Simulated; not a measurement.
# Br2Yb2O2, r2SCAN: a self-consistent calculation at fixed positions

Program: an electronic-structure code (development build), plane waves with its own PAW datasets. The cell is strained, with displaced atoms. It was generated, and needn't be a real material.

## Input

Lengths are in Å, energies in eV and positions fractional. Keys for the starting density, mixing and convergence are left out.

```yaml
crystal:
  lattice:
    - [3.839476, 0.009926, 0.003555]
    - [0.009926, 3.867165, -0.007767]
    - [0.007805, -0.017053, 8.450372]
  atoms:
    - { symbol: Br, position: [0.051139, 0.448383, 0.666357] }
    - { symbol: Br, position: [0.502534, 0.955769, 0.328494] }
    - { symbol: Yb, position: [0.018131, 0.438245, 0.130374] }
    - { symbol: Yb, position: [0.461243, 0.004651, 0.880533] }
    - { symbol: O, position: [0.98261, 0.989216, 0.017053] }
    - { symbol: O, position: [0.550193, 0.476479, 0.00458] }
kpoints:
  mp_grid: { grid: [5, 5, 2], shift: [0.0, 0.5, 0.5] }
magnetization:
  spin_polarized: false
scf:
  occupations: { method: methfessel_paxton, width: 0.1199 }
  lower_state_search: standard
hamiltonian:
  pseudopotentials: { kind: paw }
  xc: r2scan
basis:
  ecutwfc: 500
```

## Result

- Free energy: -34344.5709 eV per cell, -5724.0952 eV per atom (its zero depends on the PAW datasets)
- Energy extrapolated to zero smearing: -34344.5715 eV per cell
- Valence electrons: 74
- k-points at the start of the run: 25
- Spin: not polarised

Electrons near each atom are the smooth valence density's integral over a sphere (radii in Å: Br 1.40, Yb 1.40, O 0.95). The spheres may overlap, only waves up to 11 Å⁻¹ are summed, and the values aren't ionic charges.

| Atom | Electrons |
|---|---|
| Br 1 | 6.08 |
| Br 2 | 6.10 |
| Yb 3 | 22.28 |
| Yb 4 | 22.10 |
| O 5 | 5.81 |
| O 6 | 5.78 |

Long-wave Fourier components of the smooth valence density, as the integral over the cell of the density times exp(-iG·r), in electrons:

| h k l | d, Å | Re | Im |
|---|---|---|---|
| 0 0 1 | 8.450 | 37.2 | -1.99 |
| 0 0 2 | 4.225 | 5.89 | -1.61 |
| 0 1 0 | 3.867 | 1.48 | -8.17 |
| 1 0 0 | 3.839 | 0.42 | -5.68 |
| 0 1 -1 | 3.522 | 4.41 | -22.7 |
| 0 1 1 | 3.511 | -0.74 | 12.2 |
| 1 0 1 | 3.498 | 2.26 | -20.5 |
| 1 0 -1 | 3.493 | -2.99 | 16.7 |
| 0 1 -2 | 2.858 | 8.72 | -34.1 |
| 0 1 2 | 2.847 | -4.89 | 34.0 |
| 1 0 2 | 2.844 | -0.39 | -33.9 |
| 1 0 -2 | 2.839 | -3.28 | 38.1 |
| 0 0 3 | 2.817 | -8.68 | 0.78 |
| 1 1 0 | 2.732 | -26.1 | -8.02 |

This state isn't known to be the ground state.
